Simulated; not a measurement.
# SNBCH6, B3LYP: a self-consistent calculation at fixed positions

Program: an electronic-structure code (development build), plane waves with its own PAW datasets. The system is an isolated atom, molecule or cluster in a periodic box.

## Input

Lengths are in Å, energies in eV and positions fractional. Keys for the starting density, mixing and convergence are left out.

```yaml
crystal:
  lattice:
    - [14.218137, 0.0, 0.0]
    - [0.0, 14.024084, 0.0]
    - [0.0, 0.0, 13.260283]
  atoms:
    - { symbol: S, position: [0.397825319, 0.50266832, 0.470299535] }
    - { symbol: "N", position: [0.511369756, 0.475406883, 0.448757536] }
    - { symbol: B, position: [0.570327558, 0.5712207, 0.436297258] }
    - { symbol: C, position: [0.547151232, 0.43579477, 0.542581199] }
    - { symbol: H, position: [0.36333894, 0.423657508, 0.512801047] }
    - { symbol: H, position: [0.63666106, 0.583242539, 0.479666679] }
    - { symbol: H, position: [0.535993354, 0.63163347, 0.38958468] }
    - { symbol: H, position: [0.530945407, 0.480845026, 0.61041532] }
    - { symbol: H, position: [0.504018093, 0.36836653, 0.564642782] }
    - { symbol: H, position: [0.617338924, 0.416181939, 0.542527123] }
kpoints:
  mp_grid: { grid: [1, 1, 1], shift: [0, 0, 0] }
magnetization:
  spin_polarized: false
scf:
  occupations: { method: fixed }
hamiltonian:
  pseudopotentials: { kind: paw }
  xc: b3lyp
basis:
  ecutwfc: 420
```

## Result

- Free energy: -1797.1960 eV per cell, -179.7196 eV per atom (its zero depends on the PAW datasets)
- Valence electrons: 24
- k-points at the start of the run: 1
- Spin: not polarised

Electrons near each atom are the smooth valence density's integral over a sphere (radii in Å: S 1.32, N 1.02, B 1.15, C 1.06, H 0.66). The spheres may overlap, only waves up to 11 Å⁻¹ are summed, and the values aren't ionic charges.

| Atom | Electrons |
|---|---|
| S 1 | 5.87 |
| N 2 | 5.34 |
| B 3 | 3.37 |
| C 4 | 4.69 |
| H 5 | 0.78 |
| H 6 | 0.87 |
| H 7 | 0.83 |
| H 8 | 0.85 |
| H 9 | 0.81 |
| H 10 | 0.96 |

Long-wave Fourier components of the smooth valence density, as its integral over the cell times exp(-iG·r), in electrons:

| h k l | d, Å | Re | Im |
|---|---|---|---|
| 1 0 0 | 14.218 | -20.8 | 0.28 |
| 0 1 0 | 14.024 | -21.7 | -1.47 |
| 0 0 1 | 13.260 | -21.9 | -2.21 |
| 1 1 0 | 9.984 | 18.3 | 1.55 |
| 1 -1 0 | 9.984 | 19.1 | -1.38 |
| 1 0 1 | 9.697 | 18.5 | 1.75 |
| 1 0 -1 | 9.697 | 19.3 | -2.03 |
| 0 1 1 | 9.635 | 21.4 | 3.53 |
| 0 1 -1 | 9.635 | 18.2 | -0.50 |
| 1 1 1 | 7.976 | -17.8 | -2.88 |
| 1 1 -1 | 7.976 | -15.8 | -0.46 |
| 1 -1 1 | 7.976 | -15.6 | -0.91 |
| 1 -1 -1 | 7.976 | -19.4 | 3.55 |
| 2 0 0 | 7.109 | 13.1 | -1.35 |

This state isn't known to be the ground state.
